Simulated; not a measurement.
# Co2Ti2Pt2, PBE: a self-consistent calculation at fixed positions

Program: an electronic-structure code (development build), plane waves with its own PAW datasets. The cell is disordered. It was generated, and needn't be a real material.

## Input

Lengths are in Å, energies in eV and positions fractional. Keys for the starting density, mixing and convergence are left out.

```yaml
crystal:
  lattice:
    - [3.401353, 1.005114, -0.086854]
    - [-0.237224, 5.544411, -0.044333]
    - [0.154982, -0.263863, 4.555601]
  atoms:
    - { symbol: Co, position: [0.981408, 0.923895, 0.55971] }
    - { symbol: Co, position: [0.410223, 0.121132, 0.77529] }
    - { symbol: Ti, position: [0.987958, 0.976993, 0.067487] }
    - { symbol: Ti, position: [0.854357, 0.570911, 0.290615] }
    - { symbol: Pt, position: [0.47723, 0.267255, 0.351238] }
    - { symbol: Pt, position: [0.164661, 0.551758, 0.797324] }
kpoints:
  mp_grid: { grid: [5, 4, 4], shift: [0.0, 0.0, 0.5] }
magnetization:
  spin_polarized: false
scf:
  occupations: { method: fermi_dirac }
  lower_state_search: "off"
hamiltonian:
  pseudopotentials: { kind: paw }
  xc: pbe
basis:
  ecutwfc: 420
```

## Result

- Free energy: -40296.4649 eV per cell, -6716.0775 eV per atom (its zero depends on the PAW datasets)
- Energy extrapolated to zero smearing: -40296.3747 eV per cell
- Valence electrons: 94
- k-points at the start of the run: 40
- Spin: not polarised

Electrons near each atom are the smooth valence density's integral over a sphere (radii in Å: Co 1.39, Ti 1.40, Pt 1.40). The spheres may overlap, only waves up to 11 Å⁻¹ are summed, and the values aren't ionic charges.

| Atom | Electrons |
|---|---|
| Co 1 | 17.42 |
| Co 2 | 17.55 |
| Ti 3 | 11.54 |
| Ti 4 | 11.35 |
| Pt 5 | 17.55 |
| Pt 6 | 17.30 |

Long-wave Fourier components of the smooth valence density, as its integral over the cell times exp(-iG·r), in electrons:

| h k l | d, Å | Re | Im |
|---|---|---|---|
| 0 1 0 | 5.372 | 9.53 | -7.98 |
| 0 0 1 | 4.555 | -9.46 | 9.27 |
| 0 1 -1 | 3.596 | -0.09 | -6.44 |
| 1 0 0 | 3.442 | 9.23 | -10.7 |
| 0 1 1 | 3.365 | -5.71 | 8.93 |
| 1 1 0 | 3.282 | -4.18 | 31.4 |
| 1 0 1 | 2.757 | 17.9 | -4.59 |
| 1 0 -1 | 2.735 | -18.4 | -5.12 |
| 1 1 -1 | 2.706 | 4.21 | -0.18 |
| 0 2 0 | 2.686 | 16.2 | -9.17 |
| 1 -1 0 | 2.624 | 8.30 | -25.3 |
| 1 1 1 | 2.622 | -12.0 | -13.0 |
| 1 2 0 | 2.421 | 17.9 | 12.0 |
| 0 2 -1 | 2.385 | -4.88 | -19.8 |

This state isn't known to be the ground state.
